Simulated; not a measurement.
# Pt6F24, LDA: a self-consistent calculation at fixed positions

Program: an electronic-structure code (development build), plane waves with its own PAW datasets. The cell is a slab in vacuum. It was generated, and needn't be a real material.

## Input

Lengths are in Å, energies in eV and positions fractional. Keys for the starting density, mixing and convergence are left out.

```yaml
crystal:
  lattice:
    - [5.401544, 0.0, 0.0]
    - [-1.520758, 5.634768, 0.0]
    - [0.0, 0.0, 27.96162198]
  atoms:
    - { symbol: Pt, position: [0.229929, 0.806807, 0.36330529] }
    - { symbol: Pt, position: [0.717024, 0.442637, 0.49837883] }
    - { symbol: Pt, position: [0.100429, 0.000659, 0.64446259] }
    - { symbol: Pt, position: [0.601283, 0.390319, 0.32136031] }
    - { symbol: Pt, position: [0.063673, 0.013411, 0.4628951] }
    - { symbol: Pt, position: [0.468407, 0.604488, 0.61076063] }
    - { symbol: F, position: [0.094468, 0.011863, 0.38791086] }
    - { symbol: F, position: [0.525899, 0.607806, 0.54702731] }
    - { symbol: F, position: [0.987689, 0.250684, 0.69601191] }
    - { symbol: F, position: [0.337617, 0.58262, 0.30398809] }
    - { symbol: F, position: [0.799857, 0.218879, 0.45218809] }
    - { symbol: F, position: [0.246117, 0.822371, 0.60734167] }
    - { symbol: F, position: [0.383149, 0.100052, 0.30985073] }
    - { symbol: F, position: [0.81623, 0.728233, 0.45512097] }
    - { symbol: F, position: [0.24792, 0.310496, 0.60640624] }
    - { symbol: F, position: [0.877776, 0.713439, 0.31139336] }
    - { symbol: F, position: [0.352108, 0.346508, 0.46090546] }
    - { symbol: F, position: [0.779534, 0.910262, 0.61046289] }
    - { symbol: F, position: [0.894315, 0.235057, 0.32017012] }
    - { symbol: F, position: [0.328646, 0.859803, 0.45836566] }
    - { symbol: F, position: [0.747458, 0.435372, 0.61456642] }
    - { symbol: F, position: [0.570013, 0.395722, 0.37669902] }
    - { symbol: F, position: [0.061211, 0.047282, 0.52752947] }
    - { symbol: F, position: [0.48905, 0.629545, 0.67513555] }
    - { symbol: F, position: [0.570839, 0.866449, 0.38700825] }
    - { symbol: F, position: [0.996639, 0.53653, 0.53761755] }
    - { symbol: F, position: [0.420407, 0.155835, 0.68027923] }
    - { symbol: F, position: [0.135068, 0.520434, 0.3845552] }
    - { symbol: F, position: [0.563965, 0.137433, 0.53839668] }
    - { symbol: F, position: [0.047545, 0.78491, 0.68640678] }
kpoints:
  mp_grid: { grid: [4, 3, 1], shift: [0.0, 0.0, 0.0] }
magnetization:
  spin_polarized: false
scf:
  occupations: { method: fermi_dirac, width: 0.0558 }
  lower_state_search: "off"
hamiltonian:
  pseudopotentials: { kind: paw }
  xc: lda
efield:
  axis: 3
  dipole_correction: true
basis:
  ecutwfc: 420
```

## Result

- Free energy: -92474.4532 eV per cell, -3082.4818 eV per atom (its zero depends on the PAW datasets)
- Energy extrapolated to zero smearing: -92474.3682 eV per cell
- Valence electrons: 276
- k-points at the start of the run: 7
- Spin: not polarised

Electrons near each atom are the smooth valence density's integral over a sphere (radii in Å: Pt 1.40, F 0.96). The spheres may overlap, only waves up to 11 Å⁻¹ are summed, and the values aren't ionic charges.

| Atom | Electrons |
|---|---|
| Pt 1 | 18.09 |
| Pt 2 | 17.20 |
| Pt 3 | 18.04 |
| Pt 4 | 18.45 |
| Pt 5 | 17.58 |
| Pt 6 | 18.00 |
| F 7 | 6.88 |
| F 8 | 6.79 |
| F 9 | 6.46 |
| F 10 | 6.60 |
| F 11 | 6.66 |
| F 12 | 6.85 |
| F 13 | 6.73 |
| F 14 | 6.75 |
| F 15 | 6.79 |
| F 16 | 6.58 |
| F 17 | 6.60 |
| F 18 | 6.69 |
| F 19 | 6.58 |
| F 20 | 6.67 |
| F 21 | 6.57 |
| F 22 | 7.12 |
| F 23 | 6.69 |
| F 24 | 6.69 |
| F 25 | 6.65 |
| F 26 | 6.69 |
| F 27 | 6.56 |
| F 28 | 6.80 |
| F 29 | 6.55 |
| F 30 | 6.81 |

Long-wave Fourier components of the smooth valence density, as the integral over the cell of the density times exp(-iG·r), in electrons:

| h k l | d, Å | Re | Im |
|---|---|---|---|
| 0 0 1 | 27.962 | -197 | -10.4 |
| 0 0 2 | 13.981 | 36.4 | 6.15 |
| 0 0 3 | 9.320 | 64.3 | 6.31 |
| 0 0 4 | 6.990 | -46.1 | -6.98 |
| 0 1 0 | 5.635 | -3.98 | 5.68 |
| 0 0 5 | 5.592 | -24.2 | -11.1 |
| 0 1 1 | 5.524 | -1.86 | 3.74 |
| 0 1 -1 | 5.524 | 4.66 | -13.4 |
| 0 1 2 | 5.226 | 5.90 | -0.05 |
| 0 1 -2 | 5.226 | -1.81 | -1.05 |
| 1 0 0 | 5.215 | -2.86 | -15.4 |
| 1 0 1 | 5.127 | 4.96 | 14.7 |
| 1 0 -1 | 5.127 | -5.61 | -0.85 |
| 1 0 2 | 4.886 | 5.04 | 13.2 |

This state isn't known to be the ground state.
